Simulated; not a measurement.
# Re4Si4, PBE with spin-orbit coupling: a self-consistent calculation at fixed positions

Program: an electronic-structure code (development build), plane waves with its own PAW datasets. The cell is strained, with displaced atoms. It was generated, and needn't be a real material.

## Input

Lengths are in Å, energies in eV and positions fractional. Keys for the starting density, mixing and convergence are left out.

```yaml
crystal:
  lattice:
    - [4.828365, -0.005732, 0.078475]
    - [-0.005732, 4.593135, 0.031048]
    - [0.078475, 0.031048, 5.051616]
  atoms:
    - { symbol: Re, position: [0.119205, 0.170937, 0.184614], spin: 2, spin_axis: [0.01553, 0.00615, 0.99986] }
    - { symbol: Re, position: [0.37447, 0.815025, 0.689511], spin: 2, spin_axis: [0.01553, 0.00615, 0.99986] }
    - { symbol: Re, position: [0.679604, 0.331246, 0.798666], spin: 2, spin_axis: [0.01553, 0.00615, 0.99986] }
    - { symbol: Re, position: [0.860826, 0.662148, 0.394996], spin: 2, spin_axis: [0.01553, 0.00615, 0.99986] }
    - { symbol: Si, position: [0.862555, 0.825304, 0.856758] }
    - { symbol: Si, position: [0.599141, 0.170311, 0.302467] }
    - { symbol: Si, position: [0.325987, 0.780222, 0.165949] }
    - { symbol: Si, position: [0.161676, 0.302717, 0.660602] }
kpoints:
  mp_grid: { grid: [4, 4, 4], shift: [0.5, 0.0, 0.0] }
magnetization:
  noncollinear: true
  spin_orbit: true
scf:
  occupations: { method: fermi_dirac }
hamiltonian:
  pseudopotentials: { kind: paw_fr }
  xc: pbe
basis:
  ecutwfc: 420
```

## Result

- Free energy: -46120.6128 eV per cell, -5765.0766 eV per atom (its zero depends on the PAW datasets)
- Energy extrapolated to zero smearing: -46120.5260 eV per cell
- Valence electrons: 76
- k-points at the start of the run: 64
- Spin: spinor wavefunctions, with every site's spin moment under 0.01 μB

Electrons near each atom are the smooth valence density's integral over a sphere (radii in Å: Re 1.40, Si 1.40). The spheres may overlap, only waves up to 11 Å⁻¹ are summed, and the values aren't ionic charges.

| Atom | Electrons |
|---|---|
| Re 1 | 14.21 |
| Re 2 | 14.00 |
| Re 3 | 13.99 |
| Re 4 | 13.87 |
| Si 5 | 4.02 |
| Si 6 | 3.94 |
| Si 7 | 4.47 |
| Si 8 | 4.06 |

Long-wave Fourier components of the smooth valence density, as the integral over the cell of the density times exp(-iG·r), in electrons:

| h k l | d, Å | Re | Im |
|---|---|---|---|
| 0 0 1 | 5.049 | -4.83 | 3.78 |
| 1 0 0 | 4.827 | 2.63 | 2.29 |
| 0 1 0 | 4.593 | 0.30 | 0.29 |
| 1 0 1 | 3.546 | -4.27 | -20.0 |
| 1 0 -1 | 3.435 | 3.03 | 14.0 |
| 0 1 1 | 3.420 | 0.84 | -15.3 |
| 0 1 -1 | 3.376 | 6.19 | -9.50 |
| 1 -1 0 | 3.332 | -2.64 | -9.34 |
| 1 1 0 | 3.323 | 0.60 | -15.2 |
| 1 1 1 | 2.816 | 7.89 | 13.3 |
| 1 -1 1 | 2.797 | 2.71 | -12.9 |
| 1 -1 -1 | 2.765 | 1.79 | 19.7 |
| 1 1 -1 | 2.737 | 5.97 | -15.6 |
| 0 0 2 | 2.525 | -14.4 | 0.65 |

This state isn't known to be the ground state.
